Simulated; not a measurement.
# Fe10Si6, PBE: a self-consistent calculation at fixed positions

Program: an electronic-structure code (development build), plane waves with its own PAW datasets. The cell matches entry 9016009 of the Crystallography Open Database, at 0.985 times its volume per atom.

## Input

Lengths are in Å, energies in eV and positions fractional. Keys for the starting density, mixing and convergence are left out.

```yaml
crystal:
  lattice:
    - [3.337927, 5.781456, 0.0]
    - [-3.337927, 5.781456, 0.0]
    - [0.0, 0.0, 4.663587]
  atoms:
    - { symbol: Fe, position: [0.33333, 0.33334, 0.0] }
    - { symbol: Fe, position: [0.66666, 0.66667, 0.5] }
    - { symbol: Fe, position: [0.66667, 0.66666, 0.0] }
    - { symbol: Fe, position: [0.33334, 0.33333, 0.5] }
    - { symbol: Fe, position: [0.2267, 0.7733, 0.25] }
    - { symbol: Fe, position: [0.2267, 0.0, 0.75] }
    - { symbol: Fe, position: [0.0, 0.2267, 0.25] }
    - { symbol: Fe, position: [0.7733, 0.2267, 0.75] }
    - { symbol: Fe, position: [0.7733, 0.0, 0.25] }
    - { symbol: Fe, position: [0.0, 0.7733, 0.75] }
    - { symbol: Si, position: [0.599, 0.401, 0.25] }
    - { symbol: Si, position: [0.599, 0.0, 0.75] }
    - { symbol: Si, position: [0.0, 0.599, 0.25] }
    - { symbol: Si, position: [0.401, 0.599, 0.75] }
    - { symbol: Si, position: [0.401, 0.0, 0.25] }
    - { symbol: Si, position: [0.0, 0.401, 0.75] }
kpoints:
  mp_grid: { grid: [3, 3, 4], shift: [0.0, 0.0, 0.5] }
magnetization:
  spin_polarized: false
scf:
  occupations: { method: fermi_dirac }
  lower_state_search: "off"
hamiltonian:
  pseudopotentials: { kind: paw }
  xc: pbe
basis:
  ecutwfc: 420
```

## Result

- Free energy: -48624.4089 eV per cell, -3039.0256 eV per atom (its zero depends on the PAW datasets)
- Energy extrapolated to zero smearing: -48624.0023 eV per cell
- Valence electrons: 184
- k-points at the start of the run: 6
- Spin: not polarised

Electrons near each atom are the smooth valence density's integral over a sphere (radii in Å: Fe 1.40, Si 1.40). The spheres may overlap, only waves up to 11 Å⁻¹ are summed, and the values aren't ionic charges.

| Atom | Electrons |
|---|---|
| Fe 1 | 16.60 |
| Fe 2 | 16.60 |
| Fe 3 | 16.60 |
| Fe 4 | 16.60 |
| Fe 5 | 15.99 |
| Fe 6 | 15.99 |
| Fe 7 | 15.99 |
| Fe 8 | 15.99 |
| Fe 9 | 15.99 |
| Fe 10 | 15.99 |
| Si 11 | 4.13 |
| Si 12 | 4.13 |
| Si 13 | 4.13 |
| Si 14 | 4.13 |
| Si 15 | 4.13 |
| Si 16 | 4.13 |

Long-wave Fourier components of the smooth valence density, as its integral over the cell times exp(-iG·r), in electrons:

| h k l | d, Å | Re | Im |
|---|---|---|---|
| 0 1 0 | 5.782 | 4.90 | 0.00 |
| 1 0 0 | 5.782 | 4.90 | 0.00 |
| 1 1 0 | 5.782 | 4.90 | 0.00 |
| 1 2 0 | 3.338 | 28.9 | 0.00 |
| 1 -1 0 | 3.338 | 28.9 | 0.00 |
| 2 1 0 | 3.338 | 28.9 | 0.00 |
| 0 2 0 | 2.891 | -39.9 | 0.00 |
| 2 0 0 | 2.891 | -39.9 | 0.00 |
| 2 2 0 | 2.891 | -39.9 | 0.00 |
| 1 2 1 | 2.714 | 33.0 | 0.00 |
| 1 2 -1 | 2.714 | -33.0 | 0.00 |
| 1 -1 1 | 2.714 | 33.0 | 0.00 |
| 1 -1 -1 | 2.714 | -33.0 | 0.00 |
| 2 1 1 | 2.714 | -33.0 | 0.00 |

This state isn't known to be the ground state.
